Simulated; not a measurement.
# Pb2, r2SCAN: a self-consistent calculation at fixed positions

Program: an electronic-structure code (development build), plane waves with its own PAW datasets. The cell is a known structure type with other elements put in, then strained and with its atoms displaced. It was generated, and needn't be a real material.

## Input

Lengths are in Å, energies in eV and positions fractional. Keys for the starting density, mixing and convergence are left out.

```yaml
crystal:
  lattice:
    - [3.320714, 0.049957, -0.004814]
    - [-1.617092, 2.78498, 0.010406]
    - [-0.00777, 0.014906, 5.390222]
  atoms:
    - { symbol: Pb, position: [0.340365, 0.656404, 0.24868] }
    - { symbol: Pb, position: [0.658782, 0.335053, 0.758031] }
kpoints:
  mp_grid: { grid: [6, 6, 4], shift: [0.5, 0.5, 0.0] }
magnetization:
  spin_polarized: false
scf:
  occupations: { method: methfessel_paxton, width: 0.0699 }
  lower_state_search: "off"
hamiltonian:
  pseudopotentials: { kind: paw }
  xc: r2scan
basis:
  ecutwfc: 500
```

## Result

- Free energy: -23841.2168 eV per cell, -11920.6084 eV per atom (its zero depends on the PAW datasets)
- Energy extrapolated to zero smearing: -23841.2169 eV per cell
- Valence electrons: 28
- k-points at the start of the run: 72
- Spin: not polarised

Electrons near each atom are the smooth valence density's integral over a sphere (radii in Å: Pb 1.40). The spheres may overlap, only waves up to 11 Å⁻¹ are summed, and the values aren't ionic charges.

| Atom | Electrons |
|---|---|
| Pb 1 | 12.11 |
| Pb 2 | 12.11 |

Long-wave Fourier components of the smooth valence density, as its integral over the cell times exp(-iG·r), in electrons:

| h k l | d, Å | Re | Im |
|---|---|---|---|
| 0 0 1 | 5.390 | 0.66 | -0.01 |
| 1 0 0 | 2.897 | -7.78 | -0.02 |
| 1 -1 0 | 2.821 | -5.95 | 0.14 |
| 0 1 0 | 2.809 | -7.39 | -0.20 |
| 0 0 2 | 2.695 | -13.2 | 0.56 |
| 1 0 1 | 2.552 | -10.6 | 0.20 |
| 1 0 -1 | 2.551 | 10.2 | 0.24 |
| 1 -1 -1 | 2.505 | -11.1 | 0.03 |
| 0 1 1 | 2.497 | 9.97 | 0.06 |
| 1 -1 1 | 2.494 | 10.7 | -0.48 |
| 0 1 -1 | 2.485 | -10.3 | -0.49 |
| 1 0 2 | 1.974 | 4.06 | -0.16 |
| 1 0 -2 | 1.973 | 4.86 | 0.22 |
| 1 -1 -2 | 1.954 | 3.04 | 0.05 |

This state isn't known to be the ground state.
